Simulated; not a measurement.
# Ba6Pb2O2, PBE: a self-consistent calculation at fixed positions

Program: an electronic-structure code (development build), plane waves with its own PAW datasets. The cell is a slab in vacuum. It was generated, and needn't be a real material.

## Input

Lengths are in Å, energies in eV and positions fractional. Keys for the starting density, mixing and convergence are left out.

```yaml
crystal:
  lattice:
    - [7.716065, 0.0, 0.0]
    - [-3.860703, 6.651166, 0.0]
    - [0.0, 0.0, 18.466987]
  atoms:
    - { symbol: Ba, position: [0.891719, 0.619836, 0.125764] }
    - { symbol: Ba, position: [0.547383, 0.944327, 0.308021] }
    - { symbol: Ba, position: [0.855756, 0.071552, 0.121266] }
    - { symbol: Ba, position: [0.015923, 0.455445, 0.281509] }
    - { symbol: Ba, position: [0.523765, 0.425869, 0.288273] }
    - { symbol: Ba, position: [0.388236, 0.124302, 0.132644] }
    - { symbol: Pb, position: [0.02775, 0.964377, 0.295548] }
    - { symbol: Pb, position: [0.388242, 0.619684, 0.119449] }
    - { symbol: O, position: [0.01992, 0.948752, 0.036774] }
    - { symbol: O, position: [0.692787, 0.24992, 0.202541] }
kpoints:
  mp_grid: { grid: [3, 3, 1], shift: [0.0, 0.0, 0.0] }
magnetization:
  spin_polarized: false
scf:
  occupations: { method: fermi_dirac, width: 0.0233 }
  lower_state_search: "off"
hamiltonian:
  pseudopotentials: { kind: paw }
  xc: pbe
basis:
  ecutwfc: 420
```

## Result

- Free energy: -60647.8910 eV per cell, -6064.7891 eV per atom (its zero depends on the PAW datasets)
- Energy extrapolated to zero smearing: -60647.8848 eV per cell
- Valence electrons: 100
- k-points at the start of the run: 5
- Spin: not polarised

Electrons near each atom are the smooth valence density's integral over a sphere (radii in Å: Ba 1.40, Pb 1.40, O 0.95). The spheres may overlap, only waves up to 11 Å⁻¹ are summed, and the values aren't ionic charges.

| Atom | Electrons |
|---|---|
| Ba 1 | 7.39 |
| Ba 2 | 7.37 |
| Ba 3 | 7.44 |
| Ba 4 | 7.41 |
| Ba 5 | 7.40 |
| Ba 6 | 7.42 |
| Pb 7 | 12.04 |
| Pb 8 | 12.02 |
| O 9 | 5.46 |
| O 10 | 5.62 |

Long-wave Fourier components of the smooth valence density, as its integral over the cell times exp(-iG·r), in electrons:

| h k l | d, Å | Re | Im |
|---|---|---|---|
| 0 0 1 | 18.467 | 26.5 | -78.1 |
| 0 0 2 | 9.233 | -32.5 | -24.8 |
| 1 -1 0 | 6.676 | 6.06 | -1.95 |
| 1 0 0 | 6.673 | 4.54 | 2.95 |
| 0 1 0 | 6.651 | 8.73 | 0.96 |
| 1 -1 1 | 6.278 | 1.79 | -0.11 |
| 1 -1 -1 | 6.278 | 5.44 | 2.44 |
| 1 0 1 | 6.276 | 5.19 | -2.19 |
| 1 0 -1 | 6.276 | -2.46 | 0.16 |
| 0 1 1 | 6.258 | -1.47 | -0.83 |
| 0 1 -1 | 6.258 | 3.01 | 8.02 |
| 0 0 3 | 6.156 | 0.76 | -1.12 |
| 1 -1 2 | 5.410 | 8.64 | 4.72 |
| 1 -1 -2 | 5.410 | 2.58 | 1.23 |

This state isn't known to be the ground state.
